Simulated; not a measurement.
# HAs2, PBE: a self-consistent calculation at fixed positions

Program: an electronic-structure code (development build), plane waves with its own PAW datasets. The cell is a known structure type with other elements put in, then strained and with its atoms displaced. It was generated, and needn't be a real material.

## Input

Lengths are in Å, energies in eV and positions fractional. Keys for the starting density, mixing and convergence are left out.

```yaml
crystal:
  lattice:
    - [-0.0064, 2.767051, 2.763124]
    - [2.756362, 0.003336, 2.753389]
    - [2.762409, 2.763363, -0.002712]
  atoms:
    - { symbol: H, position: [0.98152, 0.998229, 0.011658] }
    - { symbol: As, position: [0.240734, 0.25813, 0.262232] }
    - { symbol: As, position: [0.752288, 0.739559, 0.746061] }
kpoints:
  mp_grid: { grid: [6, 6, 6], shift: [0.0, 0.0, 0.0] }
magnetization:
  spin_polarized: false
scf:
  occupations: { method: fermi_dirac }
  lower_state_search: "off"
hamiltonian:
  pseudopotentials: { kind: paw }
  xc: pbe
basis:
  ecutwfc: 420
```

## Result

- Free energy: -9726.0670 eV per cell, -3242.0223 eV per atom (its zero depends on the PAW datasets)
- Energy extrapolated to zero smearing: -9726.0320 eV per cell
- Valence electrons: 31
- k-points at the start of the run: 112
- Spin: not polarised

Electrons near each atom are the smooth valence density's integral over a sphere (radii in Å: H 0.66, As 1.40). The spheres may overlap, only waves up to 11 Å⁻¹ are summed, and the values aren't ionic charges.

| Atom | Electrons |
|---|---|
| H 1 | 0.53 |
| As 2 | 13.90 |
| As 3 | 13.90 |

Long-wave Fourier components of the smooth valence density, as its integral over the cell times exp(-iG·r), in electrons:

| h k l | d, Å | Re | Im |
|---|---|---|---|
| 1 0 0 | 3.197 | 1.42 | 0.09 |
| 0 0 1 | 3.191 | -0.39 | -0.02 |
| 1 1 1 | 3.187 | 2.18 | 0.04 |
| 0 1 0 | 3.182 | -0.54 | 0.00 |
| 1 0 1 | 2.764 | -18.3 | 0.10 |
| 0 1 1 | 2.763 | -18.2 | 0.32 |
| 1 1 0 | 2.760 | -18.3 | -0.47 |
| 1 0 -1 | 1.957 | 14.2 | 0.74 |
| 2 1 1 | 1.955 | 14.3 | 0.41 |
| 1 -1 0 | 1.954 | 14.2 | 0.24 |
| 1 1 2 | 1.954 | 14.2 | -0.32 |
| 0 1 -1 | 1.950 | 14.2 | 0.49 |
| 1 2 1 | 1.948 | 14.1 | 0.17 |
| 1 -1 -1 | 1.668 | -1.42 | -0.02 |

This state isn't known to be the ground state.
